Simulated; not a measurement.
# TeO2Dy2, r2SCAN +U: a self-consistent calculation at fixed positions

Program: an electronic-structure code (development build), plane waves with its own PAW datasets. The cell matches entry 1522153 of the Crystallography Open Database, at 0.992 times its volume per atom.

## Input

Lengths are in Å, energies in eV and positions fractional. Keys for the starting density, mixing and convergence are left out.

```yaml
crystal:
  lattice:
    - [0.0, 3.912981, 0.0]
    - [3.912981, 0.0, 0.0]
    - [1.956491, 1.956491, -6.185031]
  atoms:
    - { symbol: Te, position: [0.0, 0.0, 0.0] }
    - { symbol: O, position: [0.25, 0.75, 0.5] }
    - { symbol: O, position: [0.75, 0.25, 0.5] }
    - { symbol: Dy, position: [0.33839, 0.33839, 0.32322] }
    - { symbol: Dy, position: [0.66161, 0.66161, 0.67678] }
kpoints:
  mp_grid: { grid: [5, 5, 3], shift: [0.5, 0.5, 0.0] }
magnetization:
  spin_polarized: false
scf:
  occupations: { method: fermi_dirac }
hamiltonian:
  pseudopotentials: { kind: paw }
  xc: r2scan
  hubbard:
    projectors: all-electron-ortho-atomic
    sites:
      - { species: Te, l: p, u_eff: 3.95 }
      - { species: O, l: p, u_eff: 3.1 }
basis:
  ecutwfc: 500
```

## Result

- Free energy: -29364.0702 eV per cell, -5872.8140 eV per atom (its zero depends on the PAW datasets)
- Energy extrapolated to zero smearing: -29363.8174 eV per cell
- Valence electrons: 68
- k-points at the start of the run: 38 (the crystal's symmetry wasn't imposed)
- Spin: not polarised

Electrons near each atom are the smooth valence density's integral over a sphere (radii in Å: Te 1.40, O 0.95, Dy 1.40). The spheres may overlap, only waves up to 11 Å⁻¹ are summed, and the values aren't ionic charges.

| Atom | Electrons |
|---|---|
| Te 1 | 14.30 |
| O 2 | 5.83 |
| O 3 | 5.83 |
| Dy 4 | 17.85 |
| Dy 5 | 17.85 |

Eigenvalues of the Hubbard occupation matrices (for one spin):

- Te 1 5p: 0.79 0.79 0.79
- O 2 2p: 0.82 0.82 0.84
- O 3 2p: 0.82 0.82 0.84

Long-wave Fourier components of the smooth valence density, as its integral over the cell times exp(-iG·r), in electrons:

| h k l | d, Å | Re | Im |
|---|---|---|---|
| 0 0 1 | 6.185 | -12.9 | 0.00 |
| 0 1 1 | 3.731 | -3.84 | -0.01 |
| 1 0 1 | 3.731 | -3.84 | 0.01 |
| 0 1 0 | 3.731 | -3.83 | -0.01 |
| 1 0 0 | 3.731 | -3.83 | 0.01 |
| 0 0 2 | 3.092 | 3.57 | 0.00 |
| 0 1 2 | 2.838 | 33.1 | 0.02 |
| 1 0 2 | 2.838 | 33.1 | -0.02 |
| 0 1 -1 | 2.838 | 33.1 | 0.02 |
| 1 0 -1 | 2.838 | 33.1 | -0.02 |
| 1 -1 0 | 2.767 | 23.6 | -0.05 |
| 1 1 1 | 2.767 | 23.6 | 0.00 |
| 1 1 2 | 2.526 | 6.26 | 0.00 |
| 1 -1 1 | 2.526 | 6.26 | 0.01 |

This state isn't known to be the ground state.
